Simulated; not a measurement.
# Hg2Pd2, a composed functional: a self-consistent calculation at fixed positions

Program: an electronic-structure code (development build), plane waves with its own PAW datasets. The cell matches entry 1539166 of the Crystallography Open Database, at 0.981 times its volume per atom.

## Input

Lengths are in Å, energies in eV and positions fractional. Keys for the starting density, mixing and convergence are left out.

```yaml
crystal:
  lattice:
    - [4.244922, 0.0, 0.0]
    - [0.0, 4.244922, 0.0]
    - [0.0, 0.0, 3.68355]
  atoms:
    - { symbol: Hg, position: [0.0, 0.0, 0.0] }
    - { symbol: Pd, position: [0.0, 0.5, 0.5] }
    - { symbol: Pd, position: [0.5, 0.0, 0.5] }
    - { symbol: Hg, position: [0.5, 0.5, 0.0] }
kpoints:
  mp_grid: { grid: [3, 3, 3], shift: [0, 0, 0] }
magnetization:
  spin_polarized: false
scf:
  occupations: { method: fermi_dirac }
hamiltonian:
  pseudopotentials: { kind: paw }
  xc:
    exchange: hjs_pbesol
    correlation: pbesol
    exx: { coeff: 0.348, omega: 0.243 }
basis:
  ecutwfc: 420
```

## Result

The hybrid ran on the mesh above. Its free energy and density were then corrected to a 4×4×5 mesh, by adding the change that a PBEsol run showed between the two meshes.

- Free energy: -41321.0807 eV per cell, -10330.2702 eV per atom (its zero depends on the PAW datasets)
- Valence electrons: 76
- k-points at the start of the run: 6
- Spin: not polarised

Electrons near each atom are the smooth valence density's integral over a sphere (radii in Å: Hg 1.40, Pd 1.40). The spheres may overlap, only waves up to 11 Å⁻¹ are summed, and the values aren't ionic charges.

| Atom | Electrons |
|---|---|
| Hg 1 | 18.74 |
| Pd 2 | 17.40 |
| Pd 3 | 17.40 |
| Hg 4 | 18.74 |

Long-wave Fourier components of the smooth valence density, as its integral over the cell times exp(-iG·r), in electrons:

| h k l | d, Å | Re | Im |
|---|---|---|---|
| 0 0 1 | 3.683 | 1.98 | 0.00 |
| 1 1 0 | 3.002 | 1.60 | 0.00 |
| 1 -1 0 | 3.002 | 1.60 | 0.00 |
| 1 1 1 | 2.327 | 37.5 | 0.00 |
| 1 1 -1 | 2.327 | 37.5 | 0.00 |
| 1 -1 1 | 2.327 | 37.5 | 0.00 |
| 1 -1 -1 | 2.327 | 37.5 | 0.00 |
| 0 2 0 | 2.123 | 33.2 | 0.00 |
| 2 0 0 | 2.123 | 33.2 | 0.00 |
| 0 0 2 | 1.842 | 26.5 | 0.00 |
| 0 2 1 | 1.839 | 0.50 | 0.00 |
| 0 2 -1 | 1.839 | 0.50 | 0.00 |
| 2 0 1 | 1.839 | 0.50 | 0.00 |
| 2 0 -1 | 1.839 | 0.50 | 0.00 |

This state isn't known to be the ground state.
